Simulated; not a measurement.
# Lu2Fe4O8, a composed functional +U: a self-consistent calculation at fixed positions

Program: an electronic-structure code (development build), plane waves with its own PAW datasets. The cell is a slab in vacuum. It was generated, and needn't be a real material.

## Input

Lengths are in Å, energies in eV and positions fractional. Keys for the starting density, mixing and convergence are left out.

```yaml
crystal:
  lattice:
    - [3.487743, 0.0, 0.0]
    - [1.706158, -9.930732, 0.0]
    - [0.0, 0.0, 13.713518]
  atoms:
    - { symbol: Lu, position: [0.976137, 0.994672, 0.007689] }
    - { symbol: Lu, position: [0.568916, 0.839129, 0.188437] }
    - { symbol: Fe, position: [0.166668, 0.62594, 0.023293], spin: 4.0 }
    - { symbol: Fe, position: [0.768981, 0.47043, 0.204041], spin: 4.0 }
    - { symbol: Fe, position: [0.3501, 0.20899, 0.184916], spin: 4.0 }
    - { symbol: Fe, position: [0.990874, 0.048031, 0.371616], spin: 4.0 }
    - { symbol: O, position: [0.846854, 0.27595, 0.130265] }
    - { symbol: O, position: [0.410545, 0.123841, 0.319502] }
    - { symbol: O, position: [0.719153, 0.565625, 0.06993] }
    - { symbol: O, position: [0.267509, 0.397977, 0.268655] }
    - { symbol: O, position: [0.08813, 0.806469, 0.100739] }
    - { symbol: O, position: [0.674946, 0.640163, 0.276591] }
    - { symbol: O, position: [0.462442, 0.033712, 0.114582] }
    - { symbol: O, position: [0.037643, 0.876947, 0.296338] }
kpoints:
  mp_grid: { grid: [5, 2, 1], shift: [0.0, 0.5, 0.0] }
magnetization:
  spin_polarized: true
scf:
  occupations: { method: fermi_dirac }
hamiltonian:
  pseudopotentials: { kind: paw }
  xc: { exchange: b88, correlation: pbe }
  hubbard:
    projectors: all-electron-ortho-atomic
    sites: [{ species: Fe, l: d, u_eff: 1.88 }]
basis:
  ecutwfc: 420
```

## Result

- Free energy: -52028.3065 eV per cell, -3716.3076 eV per atom (its zero depends on the PAW datasets)
- Energy extrapolated to zero smearing: -52028.2233 eV per cell
- Valence electrons: 162
- k-points at the start of the run: 5
- Spin: collinear
- Total spin moment of the cell: about 0.7 μB

Electrons near each atom are the smooth valence density's integral over a sphere (radii in Å: Lu 1.40, Fe 1.40, O 0.95). The spheres may overlap, only waves up to 11 Å⁻¹ are summed, and the values aren't ionic charges. The spin moments are the program's own, from other spheres that don't overlap.

| Atom | Electrons | Spin moment, μB |
|---|---|---|
| Lu 1 | 22.76 | 0.00 |
| Lu 2 | 23.12 | 0.00 |
| Fe 3 | 15.39 | 3.13 |
| Fe 4 | 15.40 | -3.35 |
| Fe 5 | 15.52 | 3.66 |
| Fe 6 | 15.31 | -3.16 |
| O 7 | 5.61 | 0.28 |
| O 8 | 5.62 | 0.01 |
| O 9 | 5.66 | 0.11 |
| O 10 | 5.50 | -0.03 |
| O 11 | 5.75 | 0.07 |
| O 12 | 5.44 | -0.16 |
| O 13 | 5.72 | 0.06 |
| O 14 | 5.59 | -0.08 |

Long-wave Fourier components of the smooth valence density, as its integral over the cell times exp(-iG·r), in electrons:

| h k l | d, Å | Re | Im |
|---|---|---|---|
| 0 0 1 | 13.713 | 61.5 | -104 |
| 0 1 0 | 9.931 | 30.4 | 11.7 |
| 0 1 1 | 8.043 | 4.82 | 4.94 |
| 0 1 -1 | 8.043 | 2.47 | 29.3 |
| 0 0 2 | 6.857 | -16.5 | -36.8 |
| 0 1 2 | 5.643 | 21.0 | 22.0 |
| 0 1 -2 | 5.643 | 3.19 | -1.19 |
| 0 2 0 | 4.965 | 23.8 | -3.66 |
| 0 2 1 | 4.669 | 17.4 | -2.20 |
| 0 2 -1 | 4.669 | -0.43 | 0.26 |
| 0 0 3 | 4.571 | 7.35 | 0.00 |
| 0 1 3 | 4.152 | 18.0 | -6.38 |
| 0 1 -3 | 4.152 | 16.1 | 22.0 |
| 0 2 2 | 4.022 | 39.5 | -7.97 |

This state isn't known to be the ground state.
